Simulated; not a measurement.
# Hg2Cs4S4, a composed functional: a self-consistent calculation at fixed positions

Program: an electronic-structure code (development build), plane waves with its own PAW datasets. The cell is a known structure type with other elements put in, at an estimated volume. It was generated, and needn't be a real material.

## Input

Lengths are in Å, energies in eV and positions fractional. Keys for the starting density, mixing and convergence are left out.

```yaml
crystal:
  lattice:
    - [8.137318, 0.0, 0.0]
    - [0.0, 10.270147, 0.0]
    - [0.0, 0.0, 4.683812]
  atoms:
    - { symbol: Hg, position: [0.5, 0.5, 0.0] }
    - { symbol: Hg, position: [0.0, 0.0, 0.0] }
    - { symbol: Cs, position: [0.39222, 0.83311, 0.5] }
    - { symbol: Cs, position: [0.60778, 0.16689, 0.5] }
    - { symbol: Cs, position: [0.89222, 0.66689, 0.5] }
    - { symbol: Cs, position: [0.10778, 0.33311, 0.5] }
    - { symbol: S, position: [0.23025, 0.59445, 0.0] }
    - { symbol: S, position: [0.76975, 0.40555, 0.0] }
    - { symbol: S, position: [0.73025, 0.90555, 0.0] }
    - { symbol: S, position: [0.26975, 0.09445, 0.0] }
kpoints:
  mp_grid: { grid: [2, 1, 3], shift: [0, 0, 0] }
magnetization:
  spin_polarized: false
scf:
  occupations: { method: fermi_dirac }
hamiltonian:
  pseudopotentials: { kind: paw }
  xc:
    exchange: pbe
    correlation: pbe
    exx: [{ coeff: 0.264, omega: 0.913 }, { coeff: 0.044 }]
basis:
  ecutwfc: 420
```

## Result

The hybrid ran on the mesh above. Its free energy and density were then corrected to a 3×2×4 mesh, by adding the change that a PBE run showed between the two meshes.

- Free energy: -53951.8053 eV per cell, -5395.1805 eV per atom (its zero depends on the PAW datasets)
- Valence electrons: 100
- k-points at the start of the run: 4
- Spin: not polarised

Electrons near each atom are the smooth valence density's integral over a sphere (radii in Å: Hg 1.40, Cs 1.40, S 1.32). The spheres may overlap, only waves up to 11 Å⁻¹ are summed, and the values aren't ionic charges.

| Atom | Electrons |
|---|---|
| Hg 1 | 18.63 |
| Hg 2 | 18.63 |
| Cs 3 | 6.69 |
| Cs 4 | 6.69 |
| Cs 5 | 6.69 |
| Cs 6 | 6.69 |
| S 7 | 5.25 |
| S 8 | 5.25 |
| S 9 | 5.25 |
| S 10 | 5.25 |

Long-wave Fourier components of the smooth valence density, as its integral over the cell times exp(-iG·r), in electrons:

| h k l | d, Å | Re | Im |
|---|---|---|---|
| 1 1 0 | 6.378 | 22.7 | 0.00 |
| 1 -1 0 | 6.378 | 22.7 | 0.00 |
| 0 2 0 | 5.135 | 28.8 | 0.00 |
| 0 0 1 | 4.684 | 28.3 | 0.00 |
| 1 2 0 | 4.343 | -4.69 | 0.00 |
| 1 -2 0 | 4.343 | 4.69 | 0.00 |
| 2 0 0 | 4.069 | 18.5 | 0.00 |
| 2 1 0 | 3.783 | -13.1 | 0.00 |
| 2 -1 0 | 3.783 | 13.1 | 0.00 |
| 1 1 1 | 3.775 | 34.5 | 0.00 |
| 1 1 -1 | 3.775 | 34.5 | 0.00 |
| 1 -1 1 | 3.775 | 34.5 | 0.00 |
| 1 -1 -1 | 3.775 | 34.5 | 0.00 |
| 0 2 1 | 3.461 | 40.3 | 0.00 |

This state isn't known to be the ground state.
